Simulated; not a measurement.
# FeNi, LDA with spin-orbit coupling: a self-consistent calculation at fixed positions

Program: an electronic-structure code (development build), plane waves with its own PAW datasets. The cell is a known structure type with other elements put in, at an estimated volume. It was generated, and needn't be a real material.

## Input

Lengths are in Å, energies in eV and positions fractional. Keys for the starting density, mixing and convergence are left out.

```yaml
crystal:
  lattice:
    - [2.59339228, 0.0, 0.0]
    - [0.0, 2.59339228, 0.0]
    - [0.0, 0.0, 3.66761053]
  atoms:
    - { symbol: Fe, position: [0.0, 0.0, 0.0], spin: 3.41, spin_axis: [-0.53356, 0.72203, -0.44044] }
    - { symbol: Ni, position: [0.5, 0.5, 0.5], spin: 1.7, spin_axis: [-0.91074, -0.20069, -0.36093] }
kpoints:
  mp_grid: { grid: [7, 7, 5], shift: [0.5, 0.5, 0.5] }
magnetization:
  noncollinear: true
  spin_orbit: true
scf:
  occupations: { method: cold, width: 0.209 }
hamiltonian:
  pseudopotentials: { kind: paw_fr }
  xc: lda
basis:
  ecutwfc: 420
```

## Result

The moments were held by a constraint that the input above leaves out: spin_locking {"lock_directions": true}.

- Free energy: -10193.3743 eV per cell, -5096.6871 eV per atom (its zero depends on the PAW datasets)
- Energy extrapolated to zero smearing: -10193.3842 eV per cell
- Valence electrons: 34
- k-points at the start of the run: 123
- Spin: spinor wavefunctions
- Total spin moment of the cell: about (-1.9, 1.9, -1.4) μB

Electrons near each atom are the smooth valence density's integral over a sphere (radii in Å: Fe 1.40, Ni 1.38). The spheres may overlap, only waves up to 11 Å⁻¹ are summed, and the values aren't ionic charges. The spin moments are the program's own, under a smooth weight round each atom that overlaps its neighbours', so an atom can show some of a neighbour's spin and they needn't add up to the total.

| Atom | Electrons | Spin moment (x, y, z), μB |
|---|---|---|
| Fe 1 | 15.66 | -1.40, 1.90, -1.16 |
| Ni 2 | 17.79 | -0.52, -0.08, -0.21 |

Long-wave Fourier components of the smooth valence density, as its integral over the cell times exp(-iG·r), in electrons:

| h k l | d, Å | Re | Im |
|---|---|---|---|
| 0 0 1 | 3.668 | -2.19 | 0.00 |
| 0 1 0 | 2.593 | -2.20 | 0.00 |
| 1 0 0 | 2.593 | -2.20 | 0.00 |
| 0 1 1 | 2.118 | 19.7 | 0.00 |
| 0 1 -1 | 2.118 | 19.7 | 0.00 |
| 1 0 1 | 2.118 | 19.7 | 0.00 |
| 1 0 -1 | 2.118 | 19.7 | 0.00 |
| 1 1 0 | 1.834 | 17.3 | 0.00 |
| 1 -1 0 | 1.834 | 17.3 | 0.00 |
| 0 0 2 | 1.834 | 17.3 | 0.00 |
| 1 1 1 | 1.640 | -1.95 | 0.00 |
| 1 1 -1 | 1.640 | -1.95 | 0.00 |
| 1 -1 1 | 1.640 | -1.95 | 0.00 |
| 1 -1 -1 | 1.640 | -1.95 | 0.00 |
